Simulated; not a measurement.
# HgN2Ru2, PBE0: a self-consistent calculation at fixed positions

Program: an electronic-structure code (development build), plane waves with its own PAW datasets. The cell is a known structure type with other elements put in, at an estimated volume. It was generated, and needn't be a real material.

## Input

Lengths are in Å, energies in eV and positions fractional. Keys for the starting density, mixing and convergence are left out.

```yaml
crystal:
  lattice:
    - [3.652256, 3.652256, 0.0]
    - [3.652256, -3.652256, 0.0]
    - [0.0, 0.0, -3.652256]
  atoms:
    - { symbol: Hg, position: [0.0, 0.0, 0.0] }
    - { symbol: "N", position: [0.25, 0.75, 0.0] }
    - { symbol: "N", position: [0.75, 0.25, 0.0] }
    - { symbol: Ru, position: [0.25, 0.25, 0.5] }
    - { symbol: Ru, position: [0.75, 0.75, 0.5] }
kpoints:
  mp_grid: { grid: [2, 2, 3], shift: [0, 0, 0] }
magnetization:
  spin_polarized: false
scf:
  occupations: { method: fermi_dirac }
hamiltonian:
  pseudopotentials: { kind: paw }
  xc: pbe0
basis:
  ecutwfc: 420
```

## Result

The hybrid ran on the mesh above. Its free energy and density were then corrected to a 4×4×5 mesh, by adding the change that a PBE run showed between the two meshes.

- Free energy: -26321.5398 eV per cell, -5264.3080 eV per atom (its zero depends on the PAW datasets)
- Valence electrons: 62
- k-points at the start of the run: 6
- Spin: not polarised

Electrons near each atom are the smooth valence density's integral over a sphere (radii in Å: Hg 1.40, N 1.02, Ru 1.40). The spheres may overlap, only waves up to 11 Å⁻¹ are summed, and the values aren't ionic charges.

| Atom | Electrons |
|---|---|
| Hg 1 | 19.72 |
| N 2 | 4.57 |
| N 3 | 4.57 |
| Ru 4 | 14.61 |
| Ru 5 | 14.61 |

Long-wave Fourier components of the smooth valence density, as its integral over the cell times exp(-iG·r), in electrons:

| h k l | d, Å | Re | Im |
|---|---|---|---|
| 0 1 0 | 5.165 | 16.7 | 0.00 |
| 1 0 0 | 5.165 | 16.7 | 0.00 |
| 1 -1 0 | 3.652 | 28.8 | 0.00 |
| 0 0 1 | 3.652 | -0.58 | 0.00 |
| 1 1 0 | 3.652 | -0.48 | 0.00 |
| 0 1 1 | 2.982 | 12.1 | 0.00 |
| 0 1 -1 | 2.982 | 12.1 | 0.00 |
| 1 0 1 | 2.982 | 12.1 | 0.00 |
| 1 0 -1 | 2.982 | 12.1 | 0.00 |
| 0 2 0 | 2.583 | -11.4 | 0.00 |
| 1 -1 1 | 2.583 | -11.5 | 0.00 |
| 1 -1 -1 | 2.583 | -11.5 | 0.00 |
| 2 0 0 | 2.583 | -11.4 | 0.00 |
| 1 1 1 | 2.583 | 32.8 | 0.00 |

This state isn't known to be the ground state.
